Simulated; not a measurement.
# P4Nb4Zr4, a composed functional: a self-consistent calculation at fixed positions

Program: an electronic-structure code (development build), plane waves with its own PAW datasets. The cell is disordered. It was generated, and needn't be a real material.

## Input

Lengths are in Å, energies in eV and positions fractional. Keys for the starting density, mixing and convergence are left out.

```yaml
crystal:
  lattice:
    - [4.764054, -0.193258, 0.353291]
    - [-0.906421, 6.816554, -0.254487]
    - [1.064208, 0.558587, 6.748151]
  atoms:
    - { symbol: P, position: [0.877276, 0.248694, 0.930634] }
    - { symbol: P, position: [0.874023, 0.78175, 0.167764] }
    - { symbol: P, position: [0.49085, 0.887416, 0.895176] }
    - { symbol: P, position: [0.591116, 0.977893, 0.564981] }
    - { symbol: Nb, position: [0.329241, 0.83461, 0.280274] }
    - { symbol: Nb, position: [0.108328, 0.596913, 0.841254] }
    - { symbol: Nb, position: [0.525368, 0.541233, 0.047612] }
    - { symbol: Nb, position: [0.011447, 0.955425, 0.704426] }
    - { symbol: Zr, position: [0.583884, 0.23415, 0.304732] }
    - { symbol: Zr, position: [0.459402, 0.259401, 0.763556] }
    - { symbol: Zr, position: [0.615492, 0.626277, 0.516147] }
    - { symbol: Zr, position: [0.063961, 0.388579, 0.486298] }
kpoints:
  mp_grid: { grid: [4, 3, 3], shift: [0.0, 0.5, 0.5] }
magnetization:
  spin_polarized: false
scf:
  occupations: { method: fermi_dirac }
  lower_state_search: "off"
hamiltonian:
  pseudopotentials: { kind: paw }
  xc:
    exchange: { pbe: { weight: 1.0, kappa: 0.761, mu: 0.1817 } }
    correlation: { pbe: { weight: 1.0, beta: 0.0586 } }
basis:
  ecutwfc: 420
```

## Result

- Free energy: -37764.8191 eV per cell, -3147.0683 eV per atom (its zero depends on the PAW datasets)
- Energy extrapolated to zero smearing: -37764.6444 eV per cell
- Valence electrons: 120
- k-points at the start of the run: 19
- Spin: not polarised

Electrons near each atom are the smooth valence density's integral over a sphere (radii in Å: P 1.39, Nb 1.40, Zr 1.40). The spheres may overlap, only waves up to 11 Å⁻¹ are summed, and the values aren't ionic charges.

| Atom | Electrons |
|---|---|
| P 1 | 4.85 |
| P 2 | 4.83 |
| P 3 | 5.01 |
| P 4 | 5.28 |
| Nb 5 | 11.56 |
| Nb 6 | 11.66 |
| Nb 7 | 11.63 |
| Nb 8 | 11.55 |
| Zr 9 | 10.37 |
| Zr 10 | 10.47 |
| Zr 11 | 10.43 |
| Zr 12 | 10.24 |

Long-wave Fourier components of the smooth valence density, as its integral over the cell times exp(-iG·r), in electrons:

| h k l | d, Å | Re | Im |
|---|---|---|---|
| 0 1 0 | 6.762 | -10.2 | 5.58 |
| 0 0 1 | 6.666 | -6.20 | 8.88 |
| 0 1 1 | 4.910 | -1.23 | 5.72 |
| 0 1 -1 | 4.599 | -8.95 | 3.53 |
| 1 0 0 | 4.580 | -12.8 | -3.03 |
| 1 0 1 | 4.264 | 0.38 | 13.1 |
| 1 -1 0 | 4.165 | -2.41 | -4.15 |
| 1 -1 1 | 3.838 | 0.39 | 6.08 |
| 1 1 0 | 3.504 | 8.66 | 3.17 |
| 1 0 -1 | 3.422 | -5.81 | -15.7 |
| 1 1 1 | 3.413 | -3.56 | 2.24 |
| 0 2 0 | 3.381 | -1.98 | 2.66 |
| 0 0 2 | 3.333 | -6.53 | 6.81 |
| 1 -1 -1 | 3.289 | -0.62 | -10.9 |

This state isn't known to be the ground state.
